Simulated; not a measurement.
# H4Ti2Cd2, a composed functional: a self-consistent calculation at fixed positions

Program: an electronic-structure code (development build), plane waves with its own PAW datasets. The cell is a known structure type with other elements put in, at an estimated volume. It was generated, and needn't be a real material.

## Input

Lengths are in Å, energies in eV and positions fractional. Keys for the starting density, mixing and convergence are left out.

```yaml
crystal:
  lattice:
    - [5.194102, 0.0, 0.0]
    - [-0.636013, 5.14279, 0.0]
    - [0.0, 0.0, 3.127714]
  atoms:
    - { symbol: H, position: [0.0, 0.0, 0.0] }
    - { symbol: Ti, position: [0.274, 0.231, 0.5] }
    - { symbol: Ti, position: [0.726, 0.769, 0.5] }
    - { symbol: H, position: [0.5, 0.0, 0.0] }
    - { symbol: H, position: [0.0, 0.5, 0.5] }
    - { symbol: H, position: [0.5, 0.5, 0.0] }
    - { symbol: Cd, position: [0.2, 0.736, 0.0] }
    - { symbol: Cd, position: [0.8, 0.264, 0.0] }
kpoints:
  mp_grid: { grid: [2, 2, 4], shift: [0, 0, 0] }
magnetization:
  spin_polarized: false
scf:
  occupations: { method: fermi_dirac }
hamiltonian:
  pseudopotentials: { kind: paw }
  xc:
    exchange: pbe
    correlation: pbe
    exx: [{ coeff: 0.339, omega: 0.567 }, { coeff: 0.03 }]
basis:
  ecutwfc: 420
```

## Result

The hybrid ran on the mesh above. Its free energy and density were then corrected to a 4×4×6 mesh, by adding the change that a PBE run showed between the two meshes.

- Free energy: -21577.4745 eV per cell, -2697.1843 eV per atom (its zero depends on the PAW datasets)
- Valence electrons: 68
- k-points at the start of the run: 12
- Spin: not polarised

Electrons near each atom are the smooth valence density's integral over a sphere (radii in Å: H 0.66, Ti 1.40, Cd 1.40). The spheres may overlap, only waves up to 11 Å⁻¹ are summed, and the values aren't ionic charges.

| Atom | Electrons |
|---|---|
| H 1 | 0.67 |
| Ti 2 | 10.73 |
| Ti 3 | 10.73 |
| H 4 | 0.63 |
| H 5 | 0.65 |
| H 6 | 0.61 |
| Cd 7 | 19.07 |
| Cd 8 | 19.07 |

Long-wave Fourier components of the smooth valence density, as its integral over the cell times exp(-iG·r), in electrons:

| h k l | d, Å | Re | Im |
|---|---|---|---|
| 1 0 0 | 5.155 | 7.69 | 0.00 |
| 0 1 0 | 5.143 | -0.69 | 0.00 |
| 1 -1 0 | 3.887 | -13.6 | 0.00 |
| 1 1 0 | 3.436 | 10.9 | 0.00 |
| 0 0 1 | 3.128 | 14.0 | 0.00 |
| 1 0 1 | 2.674 | 8.43 | 0.00 |
| 1 0 -1 | 2.674 | 8.43 | 0.00 |
| 0 1 1 | 2.672 | -2.56 | 0.00 |
| 0 1 -1 | 2.672 | -2.56 | 0.00 |
| 2 0 0 | 2.577 | -29.3 | 0.00 |
| 0 2 0 | 2.571 | -33.7 | 0.00 |
| 1 -1 1 | 2.437 | -32.6 | 0.00 |
| 1 -1 -1 | 2.437 | -32.6 | 0.00 |
| 2 -1 0 | 2.427 | -16.6 | 0.00 |

This state isn't known to be the ground state.
